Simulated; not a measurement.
# Zn2Li2N4H8, RPBE: a self-consistent calculation at fixed positions

Program: an electronic-structure code (development build), plane waves with its own PAW datasets. The cell is a known structure type with other elements put in, at an estimated volume, with no exact symmetry. It was generated, and needn't be a real material.

## Input

Lengths are in Å, energies in eV and positions fractional. Keys for the starting density, mixing and convergence are left out.

```yaml
crystal:
  lattice:
    - [3.97146944, 0.07409964, -0.06384673]
    - [0.12119557, 6.58388042, -0.00193697]
    - [-1.17518078, -0.02191536, 6.92104777]
  atoms:
    - { symbol: Zn, position: [0.778444, 0.957171, 0.551494] }
    - { symbol: Zn, position: [0.249917, 0.458854, 0.453495] }
    - { symbol: Li, position: [0.773369, 0.327861, 0.633207] }
    - { symbol: Li, position: [0.216638, 0.821005, 0.384503] }
    - { symbol: "N", position: [0.836168, 0.826805, 0.822563] }
    - { symbol: "N", position: [0.144239, 0.335049, 0.189851] }
    - { symbol: H, position: [0.827298, 0.69159, 0.810848] }
    - { symbol: H, position: [0.190286, 0.193384, 0.188978] }
    - { symbol: H, position: [0.04522, 0.873641, 0.882294] }
    - { symbol: H, position: [0.961311, 0.367363, 0.121927] }
    - { symbol: "N", position: [0.608607, 0.910187, 0.932233] }
    - { symbol: "N", position: [0.384523, 0.406259, 0.065522] }
    - { symbol: H, position: [0.60402, 0.035655, 0.91356] }
    - { symbol: H, position: [0.400081, 0.543636, 0.079489] }
    - { symbol: H, position: [0.740599, 0.881141, 0.056852] }
    - { symbol: H, position: [0.24684, 0.383356, 0.94557] }
kpoints:
  mp_grid: { grid: [5, 3, 3], shift: [0.0, 0.5, 0.5] }
magnetization:
  spin_polarized: false
scf:
  occupations: { method: fermi_dirac }
  lower_state_search: "off"
hamiltonian:
  pseudopotentials: { kind: paw }
  xc: rpbe
basis:
  ecutwfc: 420
```

## Result

- Free energy: -8722.6497 eV per cell, -545.1656 eV per atom (its zero depends on the PAW datasets)
- Energy extrapolated to zero smearing: -8722.6300 eV per cell
- Valence electrons: 58
- k-points at the start of the run: 23
- Spin: not polarised

Electrons near each atom are the smooth valence density's integral over a sphere (radii in Å: Zn 1.40, Li 1.40, N 1.02, H 0.66). The spheres may overlap, only waves up to 11 Å⁻¹ are summed, and the values aren't ionic charges.

| Atom | Electrons |
|---|---|
| Zn 1 | 11.21 |
| Zn 2 | 11.28 |
| Li 3 | 2.69 |
| Li 4 | 2.70 |
| N 5 | 5.88 |
| N 6 | 5.76 |
| H 7 | 1.24 |
| H 8 | 1.12 |
| H 9 | 1.19 |
| H 10 | 1.47 |
| N 11 | 5.87 |
| N 12 | 5.63 |
| H 13 | 1.40 |
| H 14 | 1.20 |
| H 15 | 1.13 |
| H 16 | 1.17 |

Long-wave Fourier components of the smooth valence density, as its integral over the cell times exp(-iG·r), in electrons:

| h k l | d, Å | Re | Im |
|---|---|---|---|
| 0 0 1 | 6.901 | -7.83 | 0.47 |
| 0 1 0 | 6.580 | -0.25 | 0.21 |
| 0 1 1 | 4.763 | -8.74 | 11.8 |
| 0 1 -1 | 4.762 | 9.19 | -11.8 |
| 1 0 0 | 3.903 | 1.38 | -0.02 |
| 1 0 -1 | 3.700 | 11.0 | 0.53 |
| 0 0 2 | 3.451 | 15.9 | -0.02 |
| 1 1 0 | 3.412 | -9.52 | 23.9 |
| 1 -1 0 | 3.304 | 11.6 | 22.9 |
| 0 2 0 | 3.290 | 12.3 | 25.8 |
| 1 1 -1 | 3.274 | -1.83 | -9.59 |
| 1 -1 -1 | 3.179 | -1.46 | -8.69 |
| 1 0 1 | 3.158 | -20.5 | 0.47 |
| 0 1 2 | 3.056 | -8.96 | 0.71 |

This state isn't known to be the ground state.
